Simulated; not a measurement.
# K2Sb2Sn2, r2SCAN: a self-consistent calculation at fixed positions

Program: an electronic-structure code (development build), plane waves with its own PAW datasets. The cell is a known structure type with other elements put in, at an estimated volume. It was generated, and needn't be a real material.

## Input

Lengths are in Å, energies in eV and positions fractional. Keys for the starting density, mixing and convergence are left out.

```yaml
crystal:
  lattice:
    - [4.186328, 0.0, 0.0]
    - [-2.093164, 3.625471, 0.0]
    - [0.0, 0.0, 13.10523]
  atoms:
    - { symbol: K, position: [0.3333, 0.6667, 0.0] }
    - { symbol: K, position: [0.6666, 0.3333, 0.5] }
    - { symbol: Sb, position: [0.3333, 0.6667, 0.6709] }
    - { symbol: Sb, position: [0.6666, 0.3333, 0.1709] }
    - { symbol: Sn, position: [0.0, 0.0, 0.2742] }
    - { symbol: Sn, position: [0.0, 0.0, 0.7742] }
kpoints:
  mp_grid: { grid: [5, 5, 2], shift: [0.0, 0.0, 0.5] }
magnetization:
  spin_polarized: false
scf:
  occupations: { method: cold, width: 0.016 }
  lower_state_search: "off"
hamiltonian:
  pseudopotentials: { kind: paw }
  xc: r2scan
basis:
  ecutwfc: 500
```

## Result

- Free energy: -28162.4329 eV per cell, -4693.7388 eV per atom (its zero depends on the PAW datasets)
- Energy extrapolated to zero smearing: -28162.4329 eV per cell
- Valence electrons: 76
- k-points at the start of the run: 15
- Spin: not polarised

Electrons near each atom are the smooth valence density's integral over a sphere (radii in Å: K 1.40, Sb 1.40, Sn 1.40). The spheres may overlap, only waves up to 11 Å⁻¹ are summed, and the values aren't ionic charges.

| Atom | Electrons |
|---|---|
| K 1 | 7.86 |
| K 2 | 7.86 |
| Sb 3 | 13.31 |
| Sb 4 | 13.31 |
| Sn 5 | 12.32 |
| Sn 6 | 12.32 |

Long-wave Fourier components of the smooth valence density, as its integral over the cell times exp(-iG·r), in electrons:

| h k l | d, Å | Re | Im |
|---|---|---|---|
| 0 0 2 | 6.553 | -22.5 | -14.8 |
| 0 1 0 | 3.626 | 2.84 | 0.00 |
| 1 0 0 | 3.626 | 2.84 | -0.01 |
| 1 -1 0 | 3.626 | 2.84 | -0.01 |
| 0 1 1 | 3.494 | -15.3 | 1.51 |
| 0 1 -1 | 3.494 | 15.3 | 1.51 |
| 1 0 1 | 3.494 | 15.3 | -1.51 |
| 1 0 -1 | 3.494 | -15.3 | -1.52 |
| 1 -1 1 | 3.494 | -15.3 | 1.51 |
| 1 -1 -1 | 3.494 | 15.3 | 1.52 |
| 0 0 4 | 3.276 | 17.1 | 7.24 |
| 0 1 2 | 3.172 | -16.5 | 13.1 |
| 0 1 -2 | 3.172 | -16.5 | -13.1 |
| 1 0 2 | 3.172 | -16.5 | 13.1 |

This state isn't known to be the ground state.
